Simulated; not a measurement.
# Pb4O2F2Cl2, PBEsol: a self-consistent calculation at fixed positions

Program: an electronic-structure code (development build), plane waves with its own PAW datasets. The cell is strained, with displaced atoms. It was generated, and needn't be a real material.

## Input

Lengths are in Å, energies in eV and positions fractional. Keys for the starting density, mixing and convergence are left out.

```yaml
crystal:
  lattice:
    - [-5.548276, 0.021442, -0.024847]
    - [0.02146, -5.549941, -0.045084]
    - [0.016499, 2.824334, 6.108029]
  atoms:
    - { symbol: Pb, position: [0.76753, 0.890425, 0.283146] }
    - { symbol: Pb, position: [0.20778, 0.405729, 0.280624] }
    - { symbol: Pb, position: [0.773237, 0.575208, 0.694755] }
    - { symbol: Pb, position: [0.209739, 0.107153, 0.697132] }
    - { symbol: O, position: [0.975798, 0.223991, 0.466729] }
    - { symbol: O, position: [0.981085, 0.700206, 0.51331] }
    - { symbol: F, position: [0.515797, 0.260268, 0.513566] }
    - { symbol: F, position: [0.492565, 0.702168, 0.482118] }
    - { symbol: Cl, position: [0.783709, 0.27845, 0.006962] }
    - { symbol: Cl, position: [0.193637, 0.765803, 0.02708] }
kpoints:
  mp_grid: { grid: [3, 4, 3], shift: [0.5, 0.5, 0.5] }
magnetization:
  spin_polarized: false
scf:
  occupations: { method: fermi_dirac }
  lower_state_search: "off"
hamiltonian:
  pseudopotentials: { kind: paw }
  xc: pbesol
basis:
  ecutwfc: 420
```

## Result

- Free energy: -51867.0549 eV per cell, -5186.7055 eV per atom (its zero depends on the PAW datasets)
- Energy extrapolated to zero smearing: -51867.0549 eV per cell
- Valence electrons: 96
- k-points at the start of the run: 18
- Spin: not polarised

Electrons near each atom are the smooth valence density's integral over a sphere (radii in Å: Pb 1.40, O 0.95, F 0.96, Cl 1.28). The spheres may overlap, only waves up to 11 Å⁻¹ are summed, and the values aren't ionic charges.

| Atom | Electrons |
|---|---|
| Pb 1 | 12.03 |
| Pb 2 | 12.05 |
| Pb 3 | 12.24 |
| Pb 4 | 11.86 |
| O 5 | 5.73 |
| O 6 | 5.73 |
| F 7 | 6.72 |
| F 8 | 6.70 |
| Cl 9 | 6.20 |
| Cl 10 | 6.20 |

Long-wave Fourier components of the smooth valence density, as its integral over the cell times exp(-iG·r), in electrons:

| h k l | d, Å | Re | Im |
|---|---|---|---|
| 0 0 1 | 6.085 | -24.7 | -3.04 |
| 1 0 0 | 5.548 | 9.75 | 2.72 |
| 0 1 -1 | 5.080 | 0.33 | 1.28 |
| 0 1 0 | 5.018 | -5.42 | -1.31 |
| 1 0 -1 | 4.118 | 3.30 | -1.12 |
| 1 0 1 | 4.081 | 2.23 | -2.53 |
| 1 -1 1 | 3.753 | 16.0 | 1.07 |
| 1 -1 0 | 3.742 | 11.4 | -1.08 |
| 1 1 -1 | 3.740 | -14.2 | 0.09 |
| 1 1 0 | 3.702 | -9.70 | -2.69 |
| 0 1 -2 | 3.300 | -2.23 | -0.56 |
| 0 1 1 | 3.250 | 4.82 | 0.02 |
| 0 0 2 | 3.042 | 0.57 | -3.74 |
| 1 1 -2 | 2.840 | 29.0 | -0.79 |

This state isn't known to be the ground state.
